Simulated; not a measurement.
# Co3Ta, revPBE with spin-orbit coupling: a self-consistent calculation at fixed positions

Program: an electronic-structure code (development build), plane waves with its own PAW datasets. The cell is a known structure type with other elements put in, then strained and with its atoms displaced. It was generated, and needn't be a real material.

## Input

Lengths are in Å, energies in eV and positions fractional. Keys for the starting density, mixing and convergence are left out.

```yaml
crystal:
  lattice:
    - [-0.017976, 2.872167, 2.878551]
    - [2.92099, 0.011074, 2.849501]
    - [2.960896, 2.883023, -0.028832]
  atoms:
    - { symbol: Co, position: [0.221329, 0.190979, 0.280457] }
    - { symbol: Co, position: [0.761987, 0.757046, 0.730017] }
    - { symbol: Ta, position: [0.457759, 0.492586, 0.46482] }
    - { symbol: Co, position: [0.978267, 0.105041, 0.909982] }
kpoints:
  mp_grid: { grid: [5, 5, 5], shift: [0.0, 0.5, 0.0] }
magnetization:
  noncollinear: true
  spin_orbit: true
scf:
  occupations: { method: methfessel_paxton, width: 0.0821 }
hamiltonian:
  pseudopotentials: { kind: paw_fr }
  xc: revpbe
basis:
  ecutwfc: 420
```

## Result

- Free energy: -25352.2166 eV per cell, -6338.0541 eV per atom (its zero depends on the PAW datasets)
- Energy extrapolated to zero smearing: -25352.2167 eV per cell
- Valence electrons: 64
- k-points at the start of the run: 63
- Spin: spinor wavefunctions, with every site's spin moment under 0.01 μB

Electrons near each atom are the smooth valence density's integral over a sphere (radii in Å: Co 1.39, Ta 1.40). The spheres may overlap, only waves up to 11 Å⁻¹ are summed, and the values aren't ionic charges.

| Atom | Electrons |
|---|---|
| Co 1 | 17.36 |
| Co 2 | 17.36 |
| Ta 3 | 11.64 |
| Co 4 | 17.26 |

Long-wave Fourier components of the smooth valence density, as its integral over the cell times exp(-iG·r), in electrons:

| h k l | d, Å | Re | Im |
|---|---|---|---|
| 0 0 1 | 3.378 | -0.26 | 5.67 |
| 1 0 0 | 3.362 | 9.44 | 0.02 |
| 1 1 1 | 3.334 | 2.31 | -4.08 |
| 0 1 0 | 3.318 | 8.53 | -7.59 |
| 0 1 1 | 2.949 | -6.15 | -2.74 |
| 1 1 0 | 2.878 | -6.19 | -9.28 |
| 1 0 1 | 2.872 | -9.77 | 10.5 |
| 1 0 -1 | 2.081 | 31.5 | -2.32 |
| 1 1 2 | 2.065 | 30.2 | 11.1 |
| 1 -1 0 | 2.050 | 29.6 | 5.57 |
| 1 2 1 | 2.040 | 27.8 | 2.41 |
| 2 1 1 | 2.033 | 29.9 | 8.54 |
| 0 1 -1 | 2.033 | 24.4 | -6.15 |
| 0 1 2 | 1.784 | 7.15 | 2.88 |

A later search on this cell and these settings reached a state 26 meV per atom lower, so the state above isn't the ground state.
